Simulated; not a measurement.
# Pt4Al2Ca4, PBE: a self-consistent calculation at fixed positions

Program: an electronic-structure code (development build), plane waves with its own PAW datasets. The cell is disordered. It was generated, and needn't be a real material.

## Input

Lengths are in Å, energies in eV and positions fractional. Keys for the starting density, mixing and convergence are left out.

```yaml
crystal:
  lattice:
    - [6.594823, 0.586801, 1.635508]
    - [0.043985, 5.420986, -0.653098]
    - [-1.038312, -0.645449, 6.568317]
  atoms:
    - { symbol: Pt, position: [0.672459, 0.078518, 0.409003] }
    - { symbol: Pt, position: [0.260682, 0.60587, 0.390033] }
    - { symbol: Pt, position: [0.975892, 0.052431, 0.713541] }
    - { symbol: Pt, position: [0.482484, 0.845298, 0.050373] }
    - { symbol: Al, position: [0.311588, 0.182314, 0.577856] }
    - { symbol: Al, position: [0.764971, 0.616743, 0.203696] }
    - { symbol: Ca, position: [0.083245, 0.082637, 0.22579] }
    - { symbol: Ca, position: [0.58344, 0.291845, 0.889742] }
    - { symbol: Ca, position: [0.86667, 0.533019, 0.589505] }
    - { symbol: Ca, position: [0.134585, 0.509048, 0.959441] }
kpoints:
  mp_grid: { grid: [3, 4, 3], shift: [0.5, 0.0, 0.0] }
magnetization:
  spin_polarized: false
scf:
  occupations: { method: fermi_dirac }
  lower_state_search: "off"
hamiltonian:
  pseudopotentials: { kind: paw }
  xc: pbe
basis:
  ecutwfc: 420
```

## Result

- Free energy: -58437.0004 eV per cell, -5843.7000 eV per atom (its zero depends on the PAW datasets)
- Energy extrapolated to zero smearing: -58436.9083 eV per cell
- Valence electrons: 118
- k-points at the start of the run: 19
- Spin: not polarised

Electrons near each atom are the smooth valence density's integral over a sphere (radii in Å: Pt 1.40, Al 1.40, Ca 1.40). The spheres may overlap, only waves up to 11 Å⁻¹ are summed, and the values aren't ionic charges.

| Atom | Electrons |
|---|---|
| Pt 1 | 16.88 |
| Pt 2 | 16.73 |
| Pt 3 | 16.87 |
| Pt 4 | 16.86 |
| Al 5 | 2.03 |
| Al 6 | 2.02 |
| Ca 7 | 8.50 |
| Ca 8 | 8.56 |
| Ca 9 | 8.56 |
| Ca 10 | 8.58 |

Long-wave Fourier components of the smooth valence density, as its integral over the cell times exp(-iG·r), in electrons:

| h k l | d, Å | Re | Im |
|---|---|---|---|
| 1 0 0 | 6.776 | 2.06 | -1.08 |
| 0 0 1 | 6.497 | -6.73 | -5.63 |
| 0 1 0 | 5.314 | 13.0 | -0.09 |
| 1 0 1 | 4.925 | -24.3 | 8.14 |
| 0 1 -1 | 4.647 | -11.6 | 6.62 |
| 1 0 -1 | 4.485 | -2.94 | -23.1 |
| 1 1 0 | 4.362 | 12.9 | 8.93 |
| 1 -1 0 | 4.022 | -17.5 | 25.8 |
| 1 1 -1 | 3.843 | -13.7 | -23.2 |
| 1 -1 1 | 3.822 | 15.1 | 12.2 |
| 0 1 1 | 3.730 | 10.8 | 4.18 |
| 1 1 1 | 3.434 | -6.13 | -12.4 |
| 2 0 0 | 3.388 | 8.02 | -12.1 |
| 0 0 2 | 3.248 | 8.92 | 10.8 |

This state isn't known to be the ground state.
